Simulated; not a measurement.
# AsTh, r2SCAN: a self-consistent calculation at fixed positions

Program: an electronic-structure code (development build), plane waves with its own PAW datasets. The cell is a known structure type with other elements put in, then strained and with its atoms displaced. It was generated, and needn't be a real material.

## Input

Lengths are in Å, energies in eV and positions fractional. Keys for the starting density, mixing and convergence are left out.

```yaml
crystal:
  lattice:
    - [0.125349, 2.903758, 2.993919]
    - [3.06984, 0.055785, 3.063483]
    - [3.05159, 2.955072, 0.074035]
  atoms:
    - { symbol: As, position: [0.050092, 0.990725, 0.954961] }
    - { symbol: Th, position: [0.463549, 0.473875, 0.519183] }
kpoints:
  mp_grid: { grid: [5, 5, 5], shift: [0.0, 0.5, 0.5] }
magnetization:
  spin_polarized: false
scf:
  occupations: { method: gaussian, width: 0.0432 }
  lower_state_search: "off"
hamiltonian:
  pseudopotentials: { kind: paw }
  xc: r2scan
basis:
  ecutwfc: 500
```

## Result

- Free energy: -18111.7926 eV per cell, -9055.8963 eV per atom (its zero depends on the PAW datasets)
- Energy extrapolated to zero smearing: -18111.7919 eV per cell
- Valence electrons: 27
- k-points at the start of the run: 63
- Spin: not polarised

Electrons near each atom are the smooth valence density's integral over a sphere (radii in Å: As 1.40, Th 1.40). The spheres may overlap, only waves up to 11 Å⁻¹ are summed, and the values aren't ionic charges.

| Atom | Electrons |
|---|---|
| As 1 | 14.49 |
| Th 2 | 8.58 |

Long-wave Fourier components of the smooth valence density, as its integral over the cell times exp(-iG·r), in electrons:

| h k l | d, Å | Re | Im |
|---|---|---|---|
| 1 1 1 | 3.518 | 6.34 | -1.08 |
| 0 1 0 | 3.430 | 6.24 | -0.16 |
| 0 0 1 | 3.406 | 5.79 | 3.67 |
| 1 0 0 | 3.327 | 5.81 | -4.43 |
| 0 1 1 | 2.994 | 13.3 | 3.56 |
| 1 1 0 | 2.989 | 13.2 | -1.13 |
| 1 0 1 | 2.900 | 13.4 | 0.06 |
| 1 2 1 | 2.168 | 9.04 | 1.27 |
| 1 1 2 | 2.122 | 8.56 | 2.51 |
| 2 1 1 | 2.082 | 8.21 | -1.52 |
| 0 1 -1 | 2.081 | 8.43 | -1.31 |
| 1 0 -1 | 2.066 | 7.24 | -3.75 |
| 1 -1 0 | 2.046 | 7.95 | -2.59 |
| 1 2 2 | 1.843 | 5.43 | 2.08 |

This state isn't known to be the ground state.
